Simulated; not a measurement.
# LiAl2O6Br, r2SCAN: a self-consistent calculation at fixed positions

Program: an electronic-structure code (development build), plane waves with its own PAW datasets. The cell is a known structure type with other elements put in, then strained and with its atoms displaced. It was generated, and needn't be a real material.

## Input

Lengths are in Å, energies in eV and positions fractional. Keys for the starting density, mixing and convergence are left out.

```yaml
crystal:
  lattice:
    - [5.090684, 0.014233, -0.072119]
    - [-2.533016, 4.357559, 0.017372]
    - [-0.101202, -0.030281, 7.193453]
  atoms:
    - { symbol: Li, position: [0.971642, 0.992582, 0.032597] }
    - { symbol: Al, position: [0.344782, 0.667654, 0.965349] }
    - { symbol: Al, position: [0.574771, 0.282379, 0.984727] }
    - { symbol: O, position: [0.940872, 0.594554, 0.10709] }
    - { symbol: O, position: [0.384464, 0.372684, 0.118508] }
    - { symbol: O, position: [0.622165, 0.995842, 0.118188] }
    - { symbol: O, position: [0.37012, 0.002886, 0.873055] }
    - { symbol: O, position: [0.577791, 0.608626, 0.815077] }
    - { symbol: O, position: [0.009809, 0.361507, 0.870335] }
    - { symbol: Br, position: [0.966468, 0.961547, 0.494017] }
kpoints:
  mp_grid: { grid: [4, 4, 3], shift: [0.5, 0.5, 0.0] }
magnetization:
  spin_polarized: false
scf:
  occupations: { method: cold, width: 0.0217 }
  lower_state_search: "off"
hamiltonian:
  pseudopotentials: { kind: paw }
  xc: r2scan
basis:
  ecutwfc: 500
```

## Result

- Free energy: -7482.4215 eV per cell, -748.2421 eV per atom (its zero depends on the PAW datasets)
- Energy extrapolated to zero smearing: -7482.4209 eV per cell
- Valence electrons: 52
- k-points at the start of the run: 24
- Spin: not polarised

Electrons near each atom are the smooth valence density's integral over a sphere (radii in Å: Li 1.40, Al 1.40, O 0.95, Br 1.40). The spheres may overlap, only waves up to 11 Å⁻¹ are summed, and the values aren't ionic charges.

| Atom | Electrons |
|---|---|
| Li 1 | 3.45 |
| Al 2 | 4.60 |
| Al 3 | 5.97 |
| O 4 | 5.44 |
| O 5 | 5.72 |
| O 6 | 5.60 |
| O 7 | 5.86 |
| O 8 | 5.55 |
| O 9 | 5.50 |
| Br 10 | 5.62 |

Long-wave Fourier components of the smooth valence density, as its integral over the cell times exp(-iG·r), in electrons:

| h k l | d, Å | Re | Im |
|---|---|---|---|
| 0 0 1 | 7.191 | 23.9 | 2.10 |
| 1 0 0 | 4.407 | -1.27 | 1.18 |
| 1 -1 0 | 4.386 | 2.84 | 0.42 |
| 0 1 0 | 4.364 | 0.73 | -0.51 |
| 1 0 -1 | 3.806 | -7.86 | 0.44 |
| 1 -1 -1 | 3.778 | -4.39 | -0.01 |
| 0 1 -1 | 3.745 | -3.76 | -1.38 |
| 0 1 1 | 3.717 | -5.22 | -4.09 |
| 1 -1 1 | 3.712 | -7.30 | -0.05 |
| 1 0 1 | 3.710 | -3.48 | -2.64 |
| 0 0 2 | 3.596 | 5.25 | -1.22 |
| 1 0 -2 | 2.826 | 2.51 | -0.47 |
| 1 -1 -2 | 2.808 | 2.37 | 0.80 |
| 0 1 -2 | 2.787 | 5.02 | -1.51 |

This state isn't known to be the ground state.
